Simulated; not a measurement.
# Pt3Se4Cs2, LDA: a self-consistent calculation at fixed positions

Program: an electronic-structure code (development build), plane waves with its own PAW datasets. The cell is a slab in vacuum. It was generated, and needn't be a real material.

## Input

Lengths are in Å, energies in eV and positions fractional. Keys for the starting density, mixing and convergence are left out.

```yaml
crystal:
  lattice:
    - [7.754522, 0.0, 0.0]
    - [1.420308, 6.384739, 0.0]
    - [0.0, 0.0, 21.5672113]
  atoms:
    - { symbol: Pt, position: [0.173574, 0.269537, 0.52478994] }
    - { symbol: Se, position: [0.396173, 0.960465, 0.52618194] }
    - { symbol: Se, position: [0.88605, 0.572532, 0.4977672] }
    - { symbol: Se, position: [0.029399, 0.098167, 0.60588321] }
    - { symbol: Se, position: [0.34052, 0.459298, 0.45019315] }
    - { symbol: Pt, position: [0.030603, 0.559167, 0.39411679] }
    - { symbol: Pt, position: [0.172984, 0.694793, 0.5327639] }
    - { symbol: Cs, position: [0.822533, 0.097656, 0.46763771] }
    - { symbol: Cs, position: [0.569691, 0.457089, 0.60068367] }
kpoints:
  mp_grid: { grid: [3, 3, 1], shift: [0.5, 0.5, 0.0] }
magnetization:
  spin_polarized: false
scf:
  occupations: { method: gaussian, width: 0.0341 }
  lower_state_search: "off"
hamiltonian:
  pseudopotentials: { kind: paw }
  xc: lda
efield:
  axis: 3
  dipole_correction: true
basis:
  ecutwfc: 420
```

## Result

- Free energy: -69276.5207 eV per cell, -7697.3912 eV per atom (its zero depends on the PAW datasets)
- Energy extrapolated to zero smearing: -69276.5125 eV per cell
- Valence electrons: 136
- k-points at the start of the run: 5
- Spin: not polarised

Electrons near each atom are the smooth valence density's integral over a sphere (radii in Å: Pt 1.40, Se 1.40, Cs 1.40). The spheres may overlap, only waves up to 11 Å⁻¹ are summed, and the values aren't ionic charges.

| Atom | Electrons |
|---|---|
| Pt 1 | 17.03 |
| Se 2 | 14.97 |
| Se 3 | 14.98 |
| Se 4 | 14.86 |
| Se 5 | 14.92 |
| Pt 6 | 16.74 |
| Pt 7 | 16.80 |
| Cs 8 | 6.69 |
| Cs 9 | 6.67 |

Long-wave Fourier components of the smooth valence density, as its integral over the cell times exp(-iG·r), in electrons:

| h k l | d, Å | Re | Im |
|---|---|---|---|
| 0 0 1 | 21.567 | -124 | 6.09 |
| 0 0 2 | 10.784 | 92.6 | -10.5 |
| 1 0 0 | 7.569 | 34.4 | -37.6 |
| 0 0 3 | 7.189 | -55.3 | 12.7 |
| 1 0 1 | 7.142 | -26.7 | 33.4 |
| 1 0 -1 | 7.142 | -31.3 | 37.6 |
| 0 1 0 | 6.385 | -24.1 | -2.82 |
| 1 0 2 | 6.196 | 10.1 | -27.4 |
| 1 0 -2 | 6.196 | 20.7 | -32.2 |
| 0 1 1 | 6.122 | 28.3 | 18.7 |
| 0 1 -1 | 6.122 | 14.8 | -15.2 |
| 1 1 0 | 5.505 | -13.6 | 4.55 |
| 0 1 2 | 5.494 | -24.5 | -26.5 |
| 0 1 -2 | 5.494 | -5.69 | 28.4 |

This state isn't known to be the ground state.
